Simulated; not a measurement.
# Re2O6Tl2, r2SCAN: a self-consistent calculation at fixed positions

Program: an electronic-structure code (development build), plane waves with its own PAW datasets. The cell is a known structure type with other elements put in, at an estimated volume. It was generated, and needn't be a real material.

## Input

Lengths are in Å, energies in eV and positions fractional. Keys for the starting density, mixing and convergence are left out.

```yaml
crystal:
  lattice:
    - [0.0, 3.95570865, 3.95570865]
    - [3.95570865, 0.0, 3.95570865]
    - [3.95570865, 3.95570865, 0.0]
  atoms:
    - { symbol: Re, position: [0.0, 0.0, 0.0], spin: 2.0 }
    - { symbol: Re, position: [0.5, 0.5, 0.5], spin: -2.0 }
    - { symbol: O, position: [0.75, 0.25, 0.25] }
    - { symbol: O, position: [0.25, 0.75, 0.75] }
    - { symbol: O, position: [0.25, 0.75, 0.25] }
    - { symbol: O, position: [0.75, 0.25, 0.75] }
    - { symbol: O, position: [0.25, 0.25, 0.75] }
    - { symbol: O, position: [0.75, 0.75, 0.25] }
    - { symbol: Tl, position: [0.25, 0.25, 0.25] }
    - { symbol: Tl, position: [0.75, 0.75, 0.75] }
kpoints:
  mp_grid: { grid: [4, 4, 4], shift: [0.0, 0.0, 0.0] }
magnetization:
  spin_polarized: true
scf:
  occupations: { method: fermi_dirac }
hamiltonian:
  pseudopotentials: { kind: paw }
  xc: r2scan
basis:
  ecutwfc: 500
```

## Result

- Free energy: -48087.9662 eV per cell, -4808.7966 eV per atom (its zero depends on the PAW datasets)
- Energy extrapolated to zero smearing: -48087.9164 eV per cell
- Valence electrons: 92
- k-points at the start of the run: 8
- Spin: collinear
- Total spin moment of the cell: about 0.0 μB

Electrons near each atom are the smooth valence density's integral over a sphere (radii in Å: Re 1.40, O 0.95, Tl 1.40). The spheres may overlap, only waves up to 11 Å⁻¹ are summed, and the values aren't ionic charges. The spin moments are the program's own, from other spheres that don't overlap.

| Atom | Electrons | Spin moment, μB |
|---|---|---|
| Re 1 | 14.18 | 0.38 |
| Re 2 | 14.18 | -0.38 |
| O 3 | 5.76 | 0.00 |
| O 4 | 5.76 | 0.00 |
| O 5 | 5.76 | 0.00 |
| O 6 | 5.76 | 0.00 |
| O 7 | 5.76 | 0.00 |
| O 8 | 5.76 | 0.00 |
| Tl 9 | 11.27 | 0.00 |
| Tl 10 | 11.27 | 0.00 |

Long-wave Fourier components of the smooth valence density, as its integral over the cell times exp(-iG·r), in electrons:

| h k l | d, Å | Re | Im |
|---|---|---|---|
| 0 1 1 | 3.956 | 12.8 | 0.00 |
| 1 0 1 | 3.956 | 12.8 | 0.00 |
| 1 1 0 | 3.956 | 12.8 | 0.00 |
| 0 1 -1 | 2.797 | 19.2 | 0.00 |
| 1 0 -1 | 2.797 | 19.2 | 0.00 |
| 1 1 2 | 2.797 | 19.2 | 0.00 |
| 1 2 1 | 2.797 | 19.2 | 0.00 |
| 1 -1 0 | 2.797 | 19.2 | 0.00 |
| 2 1 1 | 2.797 | 19.2 | 0.00 |
| 0 0 2 | 2.284 | -19.6 | 0.00 |
| 0 2 0 | 2.284 | -19.6 | 0.00 |
| 2 0 0 | 2.284 | -19.6 | 0.00 |
| 2 2 2 | 2.284 | -19.6 | 0.00 |
| 0 2 2 | 1.978 | 34.3 | 0.00 |

This state isn't known to be the ground state.
